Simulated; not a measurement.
# Ag2Sc2F4, a composed functional: a self-consistent calculation at fixed positions

Program: an electronic-structure code (development build), plane waves with its own PAW datasets. The cell is a known structure type with other elements put in, then strained and with its atoms displaced. It was generated, and needn't be a real material.

## Input

Lengths are in Å, energies in eV and positions fractional. Keys for the starting density, mixing and convergence are left out.

```yaml
crystal:
  lattice:
    - [1.686968, 2.934632, -0.009816]
    - [-1.665887, 2.922461, 0.007668]
    - [-0.066985, -0.00475, 12.828785]
  atoms:
    - { symbol: Ag, position: [0.384516, 0.277045, 0.257276] }
    - { symbol: Ag, position: [0.665886, 0.668207, 0.748882] }
    - { symbol: Sc, position: [0.04019, 0.849103, 0.008859] }
    - { symbol: Sc, position: [0.958814, 0.023325, 0.493779] }
    - { symbol: F, position: [0.34808, 0.285477, 0.098263] }
    - { symbol: F, position: [0.543611, 0.746232, 0.578911] }
    - { symbol: F, position: [0.344097, 0.337327, 0.412387] }
    - { symbol: F, position: [0.598906, 0.742226, 0.917822] }
kpoints:
  mp_grid: { grid: [6, 6, 2], shift: [0.0, 0.0, 0.5] }
magnetization:
  spin_polarized: false
scf:
  occupations: { method: fermi_dirac }
  lower_state_search: "off"
hamiltonian:
  pseudopotentials: { kind: paw }
  xc: { exchange: r2scan, correlation: pbesol }
basis:
  ecutwfc: 500
```

## Result

- Free energy: -22761.3046 eV per cell, -2845.1631 eV per atom (its zero depends on the PAW datasets)
- Energy extrapolated to zero smearing: -22761.1955 eV per cell
- Valence electrons: 88
- k-points at the start of the run: 36
- Spin: not polarised

Electrons near each atom are the smooth valence density's integral over a sphere (radii in Å: Ag 1.40, Sc 1.40, F 0.96). The spheres may overlap, only waves up to 11 Å⁻¹ are summed, and the values aren't ionic charges.

| Atom | Electrons |
|---|---|
| Ag 1 | 18.20 |
| Ag 2 | 17.98 |
| Sc 3 | 9.79 |
| Sc 4 | 9.73 |
| F 5 | 6.82 |
| F 6 | 6.80 |
| F 7 | 6.84 |
| F 8 | 6.80 |

Long-wave Fourier components of the smooth valence density, as its integral over the cell times exp(-iG·r), in electrons:

| h k l | d, Å | Re | Im |
|---|---|---|---|
| 0 0 1 | 12.828 | -1.31 | -1.88 |
| 0 0 2 | 6.414 | -3.72 | 0.82 |
| 0 0 3 | 4.276 | 0.80 | -2.14 |
| 0 0 4 | 3.207 | 27.1 | -1.67 |
| 1 1 0 | 2.929 | -12.1 | 3.60 |
| 1 0 0 | 2.919 | -19.2 | -1.74 |
| 0 1 0 | 2.901 | -2.94 | 3.60 |
| 1 1 -1 | 2.856 | -34.0 | 1.65 |
| 1 1 1 | 2.855 | 27.2 | 3.47 |
| 1 0 -1 | 2.852 | 26.9 | -2.27 |
| 1 0 1 | 2.840 | -24.3 | 0.03 |
| 0 1 1 | 2.834 | -33.8 | 3.38 |
| 0 1 -1 | 2.824 | 31.6 | 8.18 |
| 1 0 -2 | 2.666 | 19.3 | -3.27 |

This state isn't known to be the ground state.
